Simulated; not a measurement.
# Sr2CuBrH2, PBE0: a self-consistent calculation at fixed positions

Program: an electronic-structure code (development build), plane waves with its own PAW datasets. The cell is a known structure type with other elements put in, at an estimated volume. It was generated, and needn't be a real material.

## Input

Lengths are in Å, energies in eV and positions fractional. Keys for the starting density, mixing and convergence are left out.

```yaml
crystal:
  lattice:
    - [2.021168, 3.500762, 0.0]
    - [-2.021168, 3.500762, 0.0]
    - [-2.021168, 1.166917, 9.548119]
  atoms:
    - { symbol: Sr, position: [0.7467, 0.5066, 0.2401], spin: 0.0 }
    - { symbol: Sr, position: [0.2533, 0.4934, 0.7599], spin: 0.0 }
    - { symbol: Cu, position: [0.5, 0.0, 0.5], spin: 0.7 }
    - { symbol: Br, position: [0.0, 0.0, 0.0], spin: 0.0 }
    - { symbol: H, position: [0.436, 0.128, 0.308], spin: 0.0 }
    - { symbol: H, position: [0.564, 0.872, 0.692], spin: 0.0 }
  symmetry: { detect: false, time_reversal: true }
kpoints:
  mp_grid: { grid: [3, 3, 1], shift: [0, 0, 0] }
magnetization:
  spin_polarized: true
scf:
  occupations: { method: cold, width: 0.074 }
hamiltonian:
  pseudopotentials: { kind: paw }
  xc: pbe0
basis:
  ecutwfc: 420
```

## Result

The hybrid ran on the mesh above. Its free energy and density were then corrected to a 5×5×2 mesh, by adding the change that a PBE run showed between the two meshes.

- Free energy: -16538.0453 eV per cell, -2756.3409 eV per atom (its zero depends on the PAW datasets)
- Valence electrons: 48
- k-points at the start of the run: 5
- Spin: collinear
- Total spin moment of the cell: about 0.0 μB

Electrons near each atom are the smooth valence density's integral over a sphere (radii in Å: Sr 1.40, Cu 1.40, Br 1.40, H 0.66). The spheres may overlap, only waves up to 11 Å⁻¹ are summed, and the values aren't ionic charges. The spin moments are the program's own, from other spheres that don't overlap.

| Atom | Electrons | Spin moment, μB |
|---|---|---|
| Sr 1 | 8.02 | -0.02 |
| Sr 2 | 8.02 | -0.02 |
| Cu 3 | 18.23 | 0.00 |
| Br 4 | 6.14 | 0.00 |
| H 5 | 0.66 | 0.00 |
| H 6 | 0.66 | 0.00 |

Long-wave Fourier components of the smooth valence density, as its integral over the cell times exp(-iG·r), in electrons:

| h k l | d, Å | Re | Im |
|---|---|---|---|
| 0 0 1 | 9.548 | -11.8 | 0.00 |
| 0 0 2 | 4.774 | 6.99 | 0.00 |
| 0 1 1 | 3.475 | -13.6 | 0.00 |
| 1 0 0 | 3.475 | -13.6 | 0.00 |
| 1 1 0 | 3.475 | -13.6 | 0.00 |
| 0 1 0 | 3.401 | 9.46 | 0.00 |
| 1 0 -1 | 3.401 | 9.42 | 0.00 |
| 1 1 1 | 3.401 | 9.42 | 0.00 |
| 0 0 3 | 3.183 | -12.3 | 0.00 |
| 0 1 2 | 3.145 | 27.6 | 0.00 |
| 1 0 1 | 3.145 | 27.6 | 0.00 |
| 1 1 -1 | 3.145 | 27.5 | 0.00 |
| 0 1 -1 | 2.987 | -11.9 | 0.00 |
| 1 0 -2 | 2.987 | -11.9 | 0.00 |

This state isn't known to be the ground state.
